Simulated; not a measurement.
# RhTe2, a composed functional: a self-consistent calculation at fixed positions

Program: an electronic-structure code (development build), plane waves with its own PAW datasets. The cell is strained, with displaced atoms. It was generated, and needn't be a real material.

## Input

Lengths are in Å, energies in eV and positions fractional. Keys for the starting density, mixing and convergence are left out.

```yaml
crystal:
  lattice:
    - [4.006943, 0.00862, 0.009368]
    - [-1.996007, 3.409076, -0.004485]
    - [0.012928, 0.000317, 5.444035]
  atoms:
    - { symbol: Rh, position: [0.044985, 0.06073, 0.112688], spin: 1.0 }
    - { symbol: Te, position: [0.327005, 0.66944, 0.27377], spin: 0.0 }
    - { symbol: Te, position: [0.554305, 0.268589, 0.752758], spin: 0.0 }
kpoints:
  mp_grid: { grid: [3, 3, 2], shift: [0, 0, 0] }
magnetization:
  spin_polarized: true
scf:
  occupations: { method: fermi_dirac, width: 0.1244 }
hamiltonian:
  pseudopotentials: { kind: paw }
  xc:
    exchange: pbe
    correlation: pbe
    exx: { coeff: 0.285, omega: 0.306 }
basis:
  ecutwfc: 420
```

## Result

The hybrid ran on the mesh above. Its free energy and density were then corrected to a 5×5×4 mesh, by adding the change that a PBE run showed between the two meshes.

- Free energy: -20374.7268 eV per cell, -6791.5756 eV per atom (its zero depends on the PAW datasets)
- Valence electrons: 49
- k-points at the start of the run: 10
- Spin: collinear, with every site's spin moment under 0.01 μB

Electrons near each atom are the smooth valence density's integral over a sphere (radii in Å: Rh 1.40, Te 1.40). The spheres may overlap, only waves up to 11 Å⁻¹ are summed, and the values aren't ionic charges.

| Atom | Electrons |
|---|---|
| Rh 1 | 16.65 |
| Te 2 | 14.36 |
| Te 3 | 13.96 |

Long-wave Fourier components of the smooth valence density, as its integral over the cell times exp(-iG·r), in electrons:

| h k l | d, Å | Re | Im |
|---|---|---|---|
| 0 0 1 | 5.444 | 9.36 | -9.31 |
| 1 0 0 | 3.462 | -3.23 | -9.10 |
| 1 -1 0 | 3.449 | 3.85 | -0.27 |
| 0 1 0 | 3.413 | 4.78 | -5.67 |
| 1 0 1 | 2.927 | -4.88 | -12.0 |
| 1 -1 1 | 2.919 | 25.7 | -4.43 |
| 1 0 -1 | 2.916 | 21.0 | 9.92 |
| 1 -1 -1 | 2.908 | -8.43 | 3.40 |
| 0 1 1 | 2.892 | 22.1 | -7.38 |
| 0 1 -1 | 2.892 | -6.26 | -1.31 |
| 0 0 2 | 2.722 | -15.3 | -6.92 |
| 1 0 2 | 2.144 | 9.71 | -5.06 |
| 1 -1 2 | 2.141 | 5.30 | -7.14 |
| 1 0 -2 | 2.136 | 10.4 | 11.1 |

This state isn't known to be the ground state.
